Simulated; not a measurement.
# MgInF5, r2SCAN: a self-consistent calculation at fixed positions

Program: an electronic-structure code (development build), plane waves with its own PAW datasets. The cell is a known structure type with other elements put in, at an estimated volume, with no exact symmetry. It was generated, and needn't be a real material.

## Input

Lengths are in Å, energies in eV and positions fractional. Keys for the starting density, mixing and convergence are left out.

```yaml
crystal:
  lattice:
    - [0.06066038, -0.08537304, 3.90059399]
    - [3.76542858, -3.27431829, 2.08628623]
    - [3.83333799, 3.4269302, -1.96184967]
  atoms:
    - { symbol: Mg, position: [0.0209, 0.996081, 0.001214] }
    - { symbol: In, position: [0.991405, 0.501088, 0.488619] }
    - { symbol: F, position: [0.988129, 0.734213, 0.740125] }
    - { symbol: F, position: [0.011436, 0.259567, 0.259954] }
    - { symbol: F, position: [0.49902, 0.521551, 0.495992] }
    - { symbol: F, position: [0.677037, 0.795568, 0.185687] }
    - { symbol: F, position: [0.267616, 0.232119, 0.787899] }
kpoints:
  mp_grid: { grid: [6, 4, 4], shift: [0.0, 0.0, 0.5] }
magnetization:
  spin_polarized: false
scf:
  occupations: { method: cold, width: 0.0884 }
  lower_state_search: "off"
hamiltonian:
  pseudopotentials: { kind: paw }
  xc: r2scan
basis:
  ecutwfc: 500
```

## Result

- Free energy: -11591.8071 eV per cell, -1655.9724 eV per atom (its zero depends on the PAW datasets)
- Energy extrapolated to zero smearing: -11591.8071 eV per cell
- Valence electrons: 58
- k-points at the start of the run: 48
- Spin: not polarised

Electrons near each atom are the smooth valence density's integral over a sphere (radii in Å: Mg 1.40, In 1.40, F 0.96). The spheres may overlap, only waves up to 11 Å⁻¹ are summed, and the values aren't ionic charges.

| Atom | Electrons |
|---|---|
| Mg 1 | 8.94 |
| In 2 | 13.07 |
| F 3 | 6.86 |
| F 4 | 6.89 |
| F 5 | 6.87 |
| F 6 | 6.79 |
| F 7 | 6.81 |

Long-wave Fourier components of the smooth valence density, as its integral over the cell times exp(-iG·r), in electrons:

| h k l | d, Å | Re | Im |
|---|---|---|---|
| 0 0 1 | 5.087 | -5.07 | -0.58 |
| 0 1 0 | 4.887 | -6.70 | 0.93 |
| 0 1 1 | 3.796 | 22.4 | -0.26 |
| 1 1 0 | 3.514 | -8.83 | -3.05 |
| 1 1 -1 | 3.424 | 18.7 | 0.21 |
| 1 0 -1 | 3.420 | -6.73 | -1.97 |
| 0 1 -1 | 3.304 | 22.8 | 0.61 |
| 1 0 0 | 3.292 | 17.8 | -1.13 |
| 1 2 0 | 2.553 | -2.69 | 0.64 |
| 1 1 1 | 2.548 | -5.72 | -0.35 |
| 0 0 2 | 2.543 | 0.17 | -0.23 |
| 1 0 -2 | 2.532 | -5.47 | -1.18 |
| 1 1 -2 | 2.448 | 13.6 | -1.49 |
| 0 2 0 | 2.443 | -0.99 | 0.12 |

This state isn't known to be the ground state.
